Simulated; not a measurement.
# Mg3La3Tl3, a composed functional: a self-consistent calculation at fixed positions

Program: an electronic-structure code (development build), plane waves with its own PAW datasets. The cell is a crystal's, with a point defect. It was generated, and needn't be a real material.

## Input

Lengths are in Å, energies in eV and positions fractional. Keys for the starting density, mixing and convergence are left out.

```yaml
crystal:
  lattice:
    - [7.532049, -0.031109, -0.01949]
    - [-3.792966, 6.550141, 0.01053]
    - [-0.01192, 0.000554, 4.60997]
  atoms:
    - { symbol: Mg, position: [0.430546, 0.008883, 0.003539] }
    - { symbol: La, position: [0.579666, 0.576042, 0.002291] }
    - { symbol: La, position: [0.998972, 0.424147, 0.013153] }
    - { symbol: Mg, position: [0.759089, 0.994759, 0.487392] }
    - { symbol: Mg, position: [0.251923, 0.244742, 0.484025] }
    - { symbol: La, position: [0.994751, 0.760691, 0.516262] }
    - { symbol: Tl, position: [0.99906, 0.005853, 0.985762] }
    - { symbol: Tl, position: [0.673587, 0.328245, 0.504271] }
    - { symbol: Tl, position: [0.332033, 0.661586, 0.489328] }
kpoints:
  mp_grid: { grid: [3, 3, 4], shift: [0.5, 0.5, 0.5] }
magnetization:
  spin_polarized: false
scf:
  occupations: { method: fermi_dirac, width: 0.0377 }
  lower_state_search: "off"
hamiltonian:
  pseudopotentials: { kind: paw }
  xc: { exchange: pbe, correlation: pbe }
basis:
  ecutwfc: 420
```

## Result

- Free energy: -58854.7552 eV per cell, -6539.4172 eV per atom (its zero depends on the PAW datasets)
- Energy extrapolated to zero smearing: -58854.7441 eV per cell
- Valence electrons: 102
- k-points at the start of the run: 18
- Spin: not polarised

Electrons near each atom are the smooth valence density's integral over a sphere (radii in Å: Mg 1.40, La 1.40, Tl 1.40). The spheres may overlap, only waves up to 11 Å⁻¹ are summed, and the values aren't ionic charges.

| Atom | Electrons |
|---|---|
| Mg 1 | 8.78 |
| La 2 | 8.29 |
| La 3 | 8.32 |
| Mg 4 | 9.03 |
| Mg 5 | 9.02 |
| La 6 | 8.49 |
| Tl 7 | 11.63 |
| Tl 8 | 11.58 |
| Tl 9 | 11.55 |

Long-wave Fourier components of the smooth valence density, as the integral over the cell of the density times exp(-iG·r), in electrons:

| h k l | d, Å | Re | Im |
|---|---|---|---|
| 1 -1 0 | 6.549 | 3.18 | 0.49 |
| 0 1 0 | 6.534 | 3.63 | -1.39 |
| 1 0 0 | 6.503 | 2.39 | 0.93 |
| 0 0 1 | 4.610 | -11.3 | -1.18 |
| 1 -2 0 | 3.784 | 13.4 | 2.79 |
| 1 -1 -1 | 3.778 | 0.25 | -3.88 |
| 1 0 -1 | 3.768 | 5.38 | -2.18 |
| 0 1 1 | 3.767 | 5.80 | 2.17 |
| 0 1 -1 | 3.767 | 7.41 | 0.82 |
| 2 -1 0 | 3.766 | 13.2 | -1.40 |
| 1 -1 1 | 3.761 | 4.10 | -2.67 |
| 1 1 0 | 3.757 | 9.29 | 3.08 |
| 1 0 1 | 3.753 | 3.51 | 0.32 |
| 2 -2 0 | 3.275 | 7.63 | 3.33 |

This state isn't known to be the ground state.
